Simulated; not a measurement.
# TiRu, PBE: a self-consistent calculation at fixed positions

Program: an electronic-structure code (development build), plane waves with its own PAW datasets. The cell matches entry 1538608 of the Crystallography Open Database, at 1.018 times its volume per atom.

## Input

Lengths are in Å, energies in eV and positions fractional. Keys for the starting density, mixing and convergence are left out.

```yaml
crystal:
  lattice:
    - [3.077934, 0.0, 0.0]
    - [0.0, 3.077934, 0.0]
    - [0.0, 0.0, 3.077934]
  atoms:
    - { symbol: Ti, position: [0.5, 0.5, 0.5] }
    - { symbol: Ru, position: [0.0, 0.0, 0.0] }
kpoints:
  mp_grid: { grid: [6, 6, 6], shift: [0.5, 0.5, 0.5] }
magnetization:
  spin_polarized: false
scf:
  occupations: { method: fermi_dirac }
  lower_state_search: "off"
hamiltonian:
  pseudopotentials: { kind: paw }
  xc: pbe
basis:
  ecutwfc: 420
```

## Result

- Free energy: -8379.8623 eV per cell, -4189.9311 eV per atom (its zero depends on the PAW datasets)
- Energy extrapolated to zero smearing: -8379.8471 eV per cell
- Valence electrons: 28
- k-points at the start of the run: 10
- Spin: not polarised

Electrons near each atom are the smooth valence density's integral over a sphere (radii in Å: Ti 1.40, Ru 1.40). The spheres may overlap, only waves up to 11 Å⁻¹ are summed, and the values aren't ionic charges.

| Atom | Electrons |
|---|---|
| Ti 1 | 11.20 |
| Ru 2 | 15.32 |

Long-wave Fourier components of the smooth valence density, as its integral over the cell times exp(-iG·r), in electrons:

| h k l | d, Å | Re | Im |
|---|---|---|---|
| 0 0 1 | 3.078 | 2.46 | 0.00 |
| 0 1 0 | 3.078 | 2.46 | 0.00 |
| 1 0 0 | 3.078 | 2.46 | 0.00 |
| 0 1 1 | 2.176 | 11.9 | 0.00 |
| 0 1 -1 | 2.176 | 11.9 | 0.00 |
| 1 0 1 | 2.176 | 11.9 | 0.00 |
| 1 0 -1 | 2.176 | 11.9 | 0.00 |
| 1 1 0 | 2.176 | 11.9 | 0.00 |
| 1 -1 0 | 2.176 | 11.9 | 0.00 |
| 1 1 1 | 1.777 | 0.54 | 0.00 |
| 1 1 -1 | 1.777 | 0.54 | 0.00 |
| 1 -1 1 | 1.777 | 0.54 | 0.00 |
| 1 -1 -1 | 1.777 | 0.54 | 0.00 |
| 0 0 2 | 1.539 | 6.41 | 0.00 |

This state isn't known to be the ground state.
